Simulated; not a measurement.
# H2BaB2, a composed functional: a self-consistent calculation at fixed positions

Program: an electronic-structure code (development build), plane waves with its own PAW datasets. The cell is a known structure type with other elements put in, then strained and with its atoms displaced. It was generated, and needn't be a real material.

## Input

Lengths are in Å, energies in eV and positions fractional. Keys for the starting density, mixing and convergence are left out.

```yaml
crystal:
  lattice:
    - [2.070515, 3.640164, -0.075336]
    - [-2.112218, 3.664241, -0.074068]
    - [-0.001372, -0.093315, 4.384082]
  atoms:
    - { symbol: H, position: [0.349776, 0.317161, 0.128068] }
    - { symbol: H, position: [0.665181, 0.658258, 0.879638] }
    - { symbol: Ba, position: [0.004522, 0.972448, 0.996995] }
    - { symbol: B, position: [0.327605, 0.346693, 0.442153] }
    - { symbol: B, position: [0.645022, 0.712398, 0.534668] }
kpoints:
  mp_grid: { grid: [5, 5, 4], shift: [0.5, 0.5, 0.0] }
magnetization:
  spin_polarized: false
scf:
  occupations: { method: fermi_dirac }
  lower_state_search: "off"
hamiltonian:
  pseudopotentials: { kind: paw }
  xc: { exchange: { rpbe: 0.72, b88: 0.28 }, correlation: lda }
basis:
  ecutwfc: 420
```

## Result

- Free energy: -6380.4520 eV per cell, -1276.0904 eV per atom (its zero depends on the PAW datasets)
- Energy extrapolated to zero smearing: -6380.4517 eV per cell
- Valence electrons: 18
- k-points at the start of the run: 51
- Spin: not polarised

Electrons near each atom are the smooth valence density's integral over a sphere (radii in Å: H 0.66, Ba 1.40, B 1.15). The spheres may overlap, only waves up to 11 Å⁻¹ are summed, and the values aren't ionic charges.

| Atom | Electrons |
|---|---|
| H 1 | 0.76 |
| H 2 | 0.72 |
| Ba 3 | 7.46 |
| B 4 | 2.44 |
| B 5 | 2.34 |

Long-wave Fourier components of the smooth valence density, as its integral over the cell times exp(-iG·r), in electrons:

| h k l | d, Å | Re | Im |
|---|---|---|---|
| 0 0 1 | 4.381 | 2.90 | -0.21 |
| 1 1 0 | 3.650 | 1.97 | 0.86 |
| 0 1 0 | 3.647 | 2.39 | 1.04 |
| 1 0 0 | 3.611 | 1.86 | -0.26 |
| 1 1 -1 | 2.864 | 2.50 | 0.18 |
| 0 1 -1 | 2.831 | 5.01 | 0.09 |
| 1 0 -1 | 2.816 | 5.16 | -0.10 |
| 0 1 1 | 2.776 | 1.95 | 0.48 |
| 1 0 1 | 2.758 | 2.24 | 0.19 |
| 1 1 1 | 2.748 | 4.97 | 0.39 |
| 0 0 2 | 2.191 | 2.48 | 0.21 |
| 1 2 0 | 2.114 | 3.18 | 0.21 |
| 2 1 0 | 2.093 | 3.20 | 0.10 |
| 1 -1 0 | 2.091 | 3.09 | -0.10 |

This state isn't known to be the ground state.
